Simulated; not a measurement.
# Os2Ti2La, PBE: a self-consistent calculation at fixed positions

Program: an electronic-structure code (development build), plane waves with its own PAW datasets. The cell is a known structure type with other elements put in, at an estimated volume. It was generated, and needn't be a real material.

## Input

Lengths are in Å, energies in eV and positions fractional. Keys for the starting density, mixing and convergence are left out.

```yaml
crystal:
  lattice:
    - [0.0, 4.240774, 0.0]
    - [4.240774, 0.0, 0.0]
    - [2.120387, 2.120387, -5.07989]
  atoms:
    - { symbol: Os, position: [0.75, 0.25, 0.5] }
    - { symbol: Os, position: [0.25, 0.75, 0.5] }
    - { symbol: Ti, position: [0.375, 0.375, 0.25] }
    - { symbol: Ti, position: [0.625, 0.625, 0.75] }
    - { symbol: La, position: [0.0, 0.0, 0.0] }
kpoints:
  mp_grid: { grid: [5, 5, 4], shift: [0.5, 0.5, 0.0] }
magnetization:
  spin_polarized: false
scf:
  occupations: { method: fermi_dirac, width: 0.0759 }
  lower_state_search: "off"
hamiltonian:
  pseudopotentials: { kind: paw }
  xc: pbe
basis:
  ecutwfc: 420
```

## Result

- Free energy: -34018.3173 eV per cell, -6803.6635 eV per atom (its zero depends on the PAW datasets)
- Energy extrapolated to zero smearing: -34018.2655 eV per cell
- Valence electrons: 67
- k-points at the start of the run: 33
- Spin: not polarised

Electrons near each atom are the smooth valence density's integral over a sphere (radii in Å: Os 1.40, Ti 1.40, La 1.40). The spheres may overlap, only waves up to 11 Å⁻¹ are summed, and the values aren't ionic charges.

| Atom | Electrons |
|---|---|
| Os 1 | 15.06 |
| Os 2 | 15.06 |
| Ti 3 | 11.57 |
| Ti 4 | 11.57 |
| La 5 | 8.33 |

Long-wave Fourier components of the smooth valence density, as its integral over the cell times exp(-iG·r), in electrons:

| h k l | d, Å | Re | Im |
|---|---|---|---|
| 0 0 1 | 5.080 | -18.6 | 0.00 |
| 0 1 0 | 3.913 | -6.52 | 0.00 |
| 0 1 1 | 3.913 | -6.52 | 0.00 |
| 1 0 0 | 3.913 | -6.52 | 0.00 |
| 1 0 1 | 3.913 | -6.52 | 0.00 |
| 1 1 1 | 2.999 | 0.40 | 0.00 |
| 1 -1 0 | 2.999 | 0.40 | 0.00 |
| 0 1 2 | 2.646 | 12.6 | 0.00 |
| 0 1 -1 | 2.646 | 12.6 | 0.00 |
| 1 0 2 | 2.646 | 12.6 | 0.00 |
| 1 0 -1 | 2.646 | 12.6 | 0.00 |
| 1 1 0 | 2.582 | 18.1 | 0.00 |
| 1 1 2 | 2.582 | 18.1 | 0.00 |
| 1 -1 1 | 2.582 | 18.1 | 0.00 |

This state isn't known to be the ground state.
